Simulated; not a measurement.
# Lu2B4Sb4, a composed functional: a self-consistent calculation at fixed positions

Program: an electronic-structure code (development build), plane waves with its own PAW datasets. The cell is a known structure type with other elements put in, at an estimated volume. It was generated, and needn't be a real material.

## Input

Lengths are in Å, energies in eV and positions fractional. Keys for the starting density, mixing and convergence are left out.

```yaml
crystal:
  lattice:
    - [6.396561, 0.0, 0.0]
    - [0.0, 6.396561, 0.0]
    - [0.0, 0.0, 4.234635]
  atoms:
    - { symbol: Lu, position: [0.0, 0.0, 0.0] }
    - { symbol: Lu, position: [0.5, 0.5, 0.0] }
    - { symbol: B, position: [0.3626, 0.8626, 0.5] }
    - { symbol: B, position: [0.1374, 0.3626, 0.5] }
    - { symbol: B, position: [0.6374, 0.1374, 0.5] }
    - { symbol: B, position: [0.8626, 0.6374, 0.5] }
    - { symbol: Sb, position: [0.162, 0.662, 0.5] }
    - { symbol: Sb, position: [0.338, 0.162, 0.5] }
    - { symbol: Sb, position: [0.838, 0.338, 0.5] }
    - { symbol: Sb, position: [0.662, 0.838, 0.5] }
kpoints:
  mp_grid: { grid: [3, 3, 4], shift: [0.5, 0.5, 0.5] }
magnetization:
  spin_polarized: false
scf:
  occupations: { method: gaussian, width: 0.0689 }
  lower_state_search: "off"
hamiltonian:
  pseudopotentials: { kind: paw }
  xc: { exchange: r2scan, correlation: pbe }
basis:
  ecutwfc: 500
```

## Result

- Free energy: -56084.1762 eV per cell, -5608.4176 eV per atom (its zero depends on the PAW datasets)
- Energy extrapolated to zero smearing: -56084.1718 eV per cell
- Valence electrons: 122
- k-points at the start of the run: 6
- Spin: not polarised

Electrons near each atom are the smooth valence density's integral over a sphere (radii in Å: Lu 1.40, B 1.15, Sb 1.40). The spheres may overlap, only waves up to 11 Å⁻¹ are summed, and the values aren't ionic charges.

| Atom | Electrons |
|---|---|
| Lu 1 | 22.81 |
| Lu 2 | 22.81 |
| B 3 | 3.87 |
| B 4 | 3.87 |
| B 5 | 3.87 |
| B 6 | 3.87 |
| Sb 7 | 14.25 |
| Sb 8 | 14.25 |
| Sb 9 | 14.25 |
| Sb 10 | 14.25 |

Long-wave Fourier components of the smooth valence density, as its integral over the cell times exp(-iG·r), in electrons:

| h k l | d, Å | Re | Im |
|---|---|---|---|
| 1 1 0 | 4.523 | 24.5 | 0.00 |
| 1 -1 0 | 4.523 | 24.5 | 0.00 |
| 0 0 1 | 4.235 | -12.9 | 0.00 |
| 0 2 0 | 3.198 | 17.7 | 0.00 |
| 2 0 0 | 3.198 | 17.7 | 0.00 |
| 1 1 1 | 3.091 | 47.5 | 0.00 |
| 1 1 -1 | 3.091 | 47.5 | 0.00 |
| 1 -1 1 | 3.091 | 47.5 | 0.00 |
| 1 -1 -1 | 3.091 | 47.5 | 0.00 |
| 1 2 0 | 2.861 | -21.6 | 0.00 |
| 1 -2 0 | 2.861 | 21.6 | 0.00 |
| 2 1 0 | 2.861 | 21.6 | 0.00 |
| 2 -1 0 | 2.861 | -21.6 | 0.00 |
| 0 2 1 | 2.552 | 45.5 | 0.00 |

This state isn't known to be the ground state.
